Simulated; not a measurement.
# Fe2Ti2O6, PBE: a self-consistent calculation at fixed positions

Program: an electronic-structure code (development build), plane waves with its own PAW datasets. The cell matches entry 9000912 of the Crystallography Open Database, at 1.037 times its volume per atom.

## Input

Lengths are in Å, energies in eV and positions fractional. Keys for the starting density, mixing and convergence are left out.

```yaml
crystal:
  lattice:
    - [2.574634, 4.459392, 0.0]
    - [-2.574634, 4.459392, 0.0]
    - [-2.574634, 1.486461, 4.751223]
  atoms:
    - { symbol: Fe, position: [0.3554, 0.2892, 0.0662] }
    - { symbol: Fe, position: [0.6446, 0.7108, 0.9338] }
    - { symbol: Ti, position: [0.14638, 0.70724, 0.43914] }
    - { symbol: Ti, position: [0.85362, 0.29276, 0.56086] }
    - { symbol: O, position: [0.56221, 0.21617, 0.73506] }
    - { symbol: O, position: [0.22162, 0.82715, 0.73506] }
    - { symbol: O, position: [0.95123, 0.48656, 0.73506] }
    - { symbol: O, position: [0.43779, 0.78383, 0.26494] }
    - { symbol: O, position: [0.77838, 0.17285, 0.26494] }
    - { symbol: O, position: [0.04877, 0.51344, 0.26494] }
kpoints:
  mp_grid: { grid: [4, 5, 4], shift: [0.0, 0.5, 0.0] }
magnetization:
  spin_polarized: false
scf:
  occupations: { method: fermi_dirac }
  lower_state_search: "off"
hamiltonian:
  pseudopotentials: { kind: paw }
  xc: pbe
basis:
  ecutwfc: 420
```

## Result

- Free energy: -17368.9550 eV per cell, -1736.8955 eV per atom (its zero depends on the PAW datasets)
- Energy extrapolated to zero smearing: -17368.7718 eV per cell
- Valence electrons: 92
- k-points at the start of the run: 42
- Spin: not polarised

Electrons near each atom are the smooth valence density's integral over a sphere (radii in Å: Fe 1.40, Ti 1.40, O 0.95). The spheres may overlap, only waves up to 11 Å⁻¹ are summed, and the values aren't ionic charges.

| Atom | Electrons |
|---|---|
| Fe 1 | 15.43 |
| Fe 2 | 15.43 |
| Ti 3 | 11.85 |
| Ti 4 | 11.85 |
| O 5 | 5.69 |
| O 6 | 5.69 |
| O 7 | 5.69 |
| O 8 | 5.69 |
| O 9 | 5.69 |
| O 10 | 5.69 |

Long-wave Fourier components of the smooth valence density, as its integral over the cell times exp(-iG·r), in electrons:

| h k l | d, Å | Re | Im |
|---|---|---|---|
| 0 0 1 | 4.751 | 4.55 | 0.00 |
| 0 1 1 | 4.256 | -3.28 | 0.00 |
| 1 1 0 | 4.256 | -3.28 | 0.00 |
| 1 0 0 | 4.256 | -3.28 | 0.00 |
| 0 1 0 | 3.780 | -13.8 | 0.00 |
| 1 0 -1 | 3.780 | -13.8 | 0.00 |
| 1 1 1 | 3.780 | -13.8 | 0.00 |
| 0 1 2 | 2.784 | -28.4 | 0.00 |
| 1 1 -1 | 2.784 | -28.4 | 0.00 |
| 1 0 1 | 2.784 | -28.4 | 0.00 |
| 1 2 1 | 2.575 | 21.9 | 0.00 |
| 2 1 0 | 2.575 | 21.9 | 0.00 |
| 1 -1 -1 | 2.575 | 21.9 | 0.00 |
| 1 0 -2 | 2.402 | 0.88 | 0.00 |

This state isn't known to be the ground state.
